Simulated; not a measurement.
# Si4Rh4Lu4, RPBE: a self-consistent calculation at fixed positions

Program: an electronic-structure code (development build), plane waves with its own PAW datasets. The cell is a known structure type with other elements put in, then strained and with its atoms displaced. It was generated, and needn't be a real material.

## Input

Lengths are in Å, energies in eV and positions fractional. Keys for the starting density, mixing and convergence are left out.

```yaml
crystal:
  lattice:
    - [6.80801, -0.055141, -0.154017]
    - [-0.034512, 4.092107, -0.00706]
    - [-0.171325, -0.012548, 7.589297]
  atoms:
    - { symbol: Si, position: [0.83041, 0.269131, 0.616197] }
    - { symbol: Si, position: [0.710938, 0.663384, 0.096345] }
    - { symbol: Si, position: [0.265489, 0.25214, 0.892697] }
    - { symbol: Si, position: [0.225655, 0.689642, 0.399988] }
    - { symbol: Rh, position: [0.163606, 0.22497, 0.560558] }
    - { symbol: Rh, position: [0.373398, 0.776053, 0.0221] }
    - { symbol: Rh, position: [0.677034, 0.209923, 0.962612] }
    - { symbol: Rh, position: [0.828931, 0.802998, 0.458692] }
    - { symbol: Lu, position: [0.48597, 0.268651, 0.312765] }
    - { symbol: Lu, position: [0.996056, 0.63197, 0.800871] }
    - { symbol: Lu, position: [0.015612, 0.303148, 0.215392] }
    - { symbol: Lu, position: [0.471285, 0.718177, 0.713594] }
kpoints:
  mp_grid: { grid: [3, 5, 3], shift: [0.0, 0.0, 0.0] }
magnetization:
  spin_polarized: false
scf:
  occupations: { method: cold, width: 0.0261 }
  lower_state_search: "off"
hamiltonian:
  pseudopotentials: { kind: paw }
  xc: rpbe
basis:
  ecutwfc: 420
```

## Result

- Free energy: -87182.5715 eV per cell, -7265.2143 eV per atom (its zero depends on the PAW datasets)
- Energy extrapolated to zero smearing: -87182.5714 eV per cell
- Valence electrons: 184
- k-points at the start of the run: 23
- Spin: not polarised

Electrons near each atom are the smooth valence density's integral over a sphere (radii in Å: Si 1.40, Rh 1.40, Lu 1.40). The spheres may overlap, only waves up to 11 Å⁻¹ are summed, and the values aren't ionic charges.

| Atom | Electrons |
|---|---|
| Si 1 | 4.01 |
| Si 2 | 4.04 |
| Si 3 | 3.82 |
| Si 4 | 3.78 |
| Rh 5 | 16.65 |
| Rh 6 | 16.65 |
| Rh 7 | 16.55 |
| Rh 8 | 16.41 |
| Lu 9 | 22.95 |
| Lu 10 | 23.28 |
| Lu 11 | 23.04 |
| Lu 12 | 23.06 |

Long-wave Fourier components of the smooth valence density, as its integral over the cell times exp(-iG·r), in electrons:

| h k l | d, Å | Re | Im |
|---|---|---|---|
| 0 0 1 | 7.583 | -0.65 | 4.32 |
| 1 0 0 | 6.802 | -0.99 | -5.04 |
| 1 0 -1 | 5.181 | -10.2 | 2.86 |
| 1 0 1 | 4.954 | -4.27 | 3.77 |
| 0 1 0 | 4.092 | -16.8 | -5.10 |
| 0 0 2 | 3.792 | -18.7 | 8.49 |
| 0 1 -1 | 3.607 | 45.8 | 10.7 |
| 0 1 1 | 3.595 | -54.7 | -3.12 |
| 1 -1 0 | 3.532 | -11.2 | 12.1 |
| 1 1 0 | 3.481 | -14.4 | -4.06 |
| 2 0 0 | 3.401 | 47.2 | 9.42 |
| 1 0 -2 | 3.377 | 9.24 | 11.8 |
| 1 0 2 | 3.250 | -20.2 | 4.61 |
| 1 -1 -1 | 3.227 | -38.1 | 13.4 |

This state isn't known to be the ground state.
